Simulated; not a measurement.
# Cu4Ge2O8, r2SCAN: a self-consistent calculation at fixed positions

Program: an electronic-structure code (development build), plane waves with its own PAW datasets. The cell is strained, with displaced atoms. It was generated, and needn't be a real material.

## Input

Lengths are in Å, energies in eV and positions fractional. Keys for the starting density, mixing and convergence are left out.

```yaml
crystal:
  lattice:
    - [0.003119, 5.732361, 0.016043]
    - [5.706883, 0.003119, 0.022697]
    - [2.835938, 2.854265, -4.793793]
  atoms:
    - { symbol: Cu, position: [0.877651, 0.61984, 0.754227] }
    - { symbol: Cu, position: [0.371808, 0.61775, 0.262069] }
    - { symbol: Cu, position: [0.366951, 0.624803, 0.744348] }
    - { symbol: Cu, position: [0.405724, 0.146888, 0.24129] }
    - { symbol: Ge, position: [0.995213, 0.989489, 0.985655] }
    - { symbol: Ge, position: [0.746547, 0.239233, 0.508408] }
    - { symbol: O, position: [0.603554, 0.35087, 0.273879] }
    - { symbol: O, position: [0.128533, 0.368862, 0.777932] }
    - { symbol: O, position: [0.113385, 0.341503, 0.287866] }
    - { symbol: O, position: [0.112807, 0.847286, 0.797139] }
    - { symbol: O, position: [0.166781, 0.894412, 0.22536] }
    - { symbol: O, position: [0.653757, 0.392151, 0.714815] }
    - { symbol: O, position: [0.611559, 0.890818, 0.220733] }
    - { symbol: O, position: [0.615758, 0.868627, 0.739976] }
kpoints:
  mp_grid: { grid: [4, 4, 4], shift: [0.5, 0.5, 0.0] }
magnetization:
  spin_polarized: false
scf:
  occupations: { method: fermi_dirac }
  lower_state_search: "off"
hamiltonian:
  pseudopotentials: { kind: paw }
  xc: r2scan
basis:
  ecutwfc: 500
```

## Result

- Free energy: -39672.1978 eV per cell, -2833.7284 eV per atom (its zero depends on the PAW datasets)
- Energy extrapolated to zero smearing: -39672.0642 eV per cell
- Valence electrons: 152
- k-points at the start of the run: 32
- Spin: not polarised

Electrons near each atom are the smooth valence density's integral over a sphere (radii in Å: Cu 1.40, Ge 1.40, O 0.95). The spheres may overlap, only waves up to 11 Å⁻¹ are summed, and the values aren't ionic charges.

| Atom | Electrons |
|---|---|
| Cu 1 | 18.53 |
| Cu 2 | 18.78 |
| Cu 3 | 18.87 |
| Cu 4 | 19.28 |
| Ge 5 | 14.20 |
| Ge 6 | 14.17 |
| O 7 | 5.77 |
| O 8 | 5.71 |
| O 9 | 5.71 |
| O 10 | 5.88 |
| O 11 | 5.62 |
| O 12 | 5.74 |
| O 13 | 5.69 |
| O 14 | 5.70 |

Long-wave Fourier components of the smooth valence density, as the integral over the cell of the density times exp(-iG·r), in electrons:

| h k l | d, Å | Re | Im |
|---|---|---|---|
| 1 0 0 | 4.937 | -14.4 | -11.3 |
| 0 1 0 | 4.926 | -13.0 | 9.45 |
| 1 0 1 | 4.913 | -8.78 | 16.9 |
| 0 1 1 | 4.892 | -12.1 | -9.72 |
| 0 0 1 | 4.813 | 0.20 | 1.66 |
| 1 1 1 | 4.046 | 1.46 | 1.09 |
| 1 -1 0 | 4.042 | -3.78 | 0.06 |
| 1 1 0 | 3.112 | 19.2 | 5.70 |
| 1 -1 1 | 3.098 | 18.2 | -3.98 |
| 1 -1 -1 | 3.093 | 18.8 | -3.40 |
| 1 1 2 | 3.083 | 18.0 | -0.39 |
| 2 0 1 | 2.866 | 18.0 | -6.39 |
| 0 2 1 | 2.853 | 18.3 | 7.33 |
| 1 0 -1 | 2.807 | 31.0 | -34.5 |

This state isn't known to be the ground state.
